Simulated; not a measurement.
# Ag2Te4Ga2, PBE: a self-consistent calculation at fixed positions

Program: an electronic-structure code (development build), plane waves with its own PAW datasets. The cell is strained, with displaced atoms. It was generated, and needn't be a real material.

## Input

Lengths are in Å, energies in eV and positions fractional. Keys for the starting density, mixing and convergence are left out.

```yaml
crystal:
  lattice:
    - [-0.00555, 6.103595, -0.007208]
    - [6.169307, -0.00555, 0.005056]
    - [3.077079, 3.055866, -5.825116]
  atoms:
    - { symbol: Ag, position: [0.015572, 0.992816, 0.988205] }
    - { symbol: Ag, position: [0.752307, 0.255909, 0.499507] }
    - { symbol: Te, position: [0.377263, 0.390182, 0.743433] }
    - { symbol: Te, position: [0.609808, 0.127172, 0.263643] }
    - { symbol: Te, position: [0.879921, 0.871614, 0.743685] }
    - { symbol: Te, position: [0.139519, 0.641604, 0.23557] }
    - { symbol: Ga, position: [0.501724, 0.505847, 0.999177] }
    - { symbol: Ga, position: [0.233325, 0.74727, 0.50702] }
kpoints:
  mp_grid: { grid: [4, 4, 3], shift: [0.5, 0.5, 0.0] }
magnetization:
  spin_polarized: false
scf:
  occupations: { method: fermi_dirac }
  lower_state_search: "off"
hamiltonian:
  pseudopotentials: { kind: paw }
  xc: pbe
basis:
  ecutwfc: 420
```

## Result

- Free energy: -50668.2522 eV per cell, -6333.5315 eV per atom (its zero depends on the PAW datasets)
- Energy extrapolated to zero smearing: -50668.2518 eV per cell
- Valence electrons: 128
- k-points at the start of the run: 24
- Spin: not polarised

Electrons near each atom are the smooth valence density's integral over a sphere (radii in Å: Ag 1.40, Te 1.40, Ga 1.40). The spheres may overlap, only waves up to 11 Å⁻¹ are summed, and the values aren't ionic charges.

| Atom | Electrons |
|---|---|
| Ag 1 | 18.28 |
| Ag 2 | 18.27 |
| Te 3 | 14.29 |
| Te 4 | 14.25 |
| Te 5 | 14.33 |
| Te 6 | 14.32 |
| Ga 7 | 12.12 |
| Ga 8 | 12.18 |

Long-wave Fourier components of the smooth valence density, as the integral over the cell of the density times exp(-iG·r), in electrons:

| h k l | d, Å | Re | Im |
|---|---|---|---|
| 0 0 1 | 5.824 | -1.07 | 1.82 |
| 0 1 0 | 5.455 | 4.30 | -2.17 |
| 0 1 1 | 5.448 | 3.57 | 7.34 |
| 1 0 1 | 5.412 | 4.47 | -5.33 |
| 1 0 0 | 5.401 | 4.99 | 1.90 |
| 1 -1 0 | 4.343 | -0.11 | -4.33 |
| 1 1 1 | 4.335 | 0.01 | -1.03 |
| 1 -1 1 | 3.486 | 44.8 | 42.3 |
| 1 1 2 | 3.478 | 46.5 | -41.5 |
| 1 -1 -1 | 3.477 | 47.5 | -43.2 |
| 1 1 0 | 3.477 | 49.6 | 41.2 |
| 0 1 -1 | 3.288 | 4.27 | 6.81 |
| 0 1 2 | 3.284 | 6.82 | -0.21 |
| 1 0 2 | 3.280 | 2.93 | 3.62 |

This state isn't known to be the ground state.
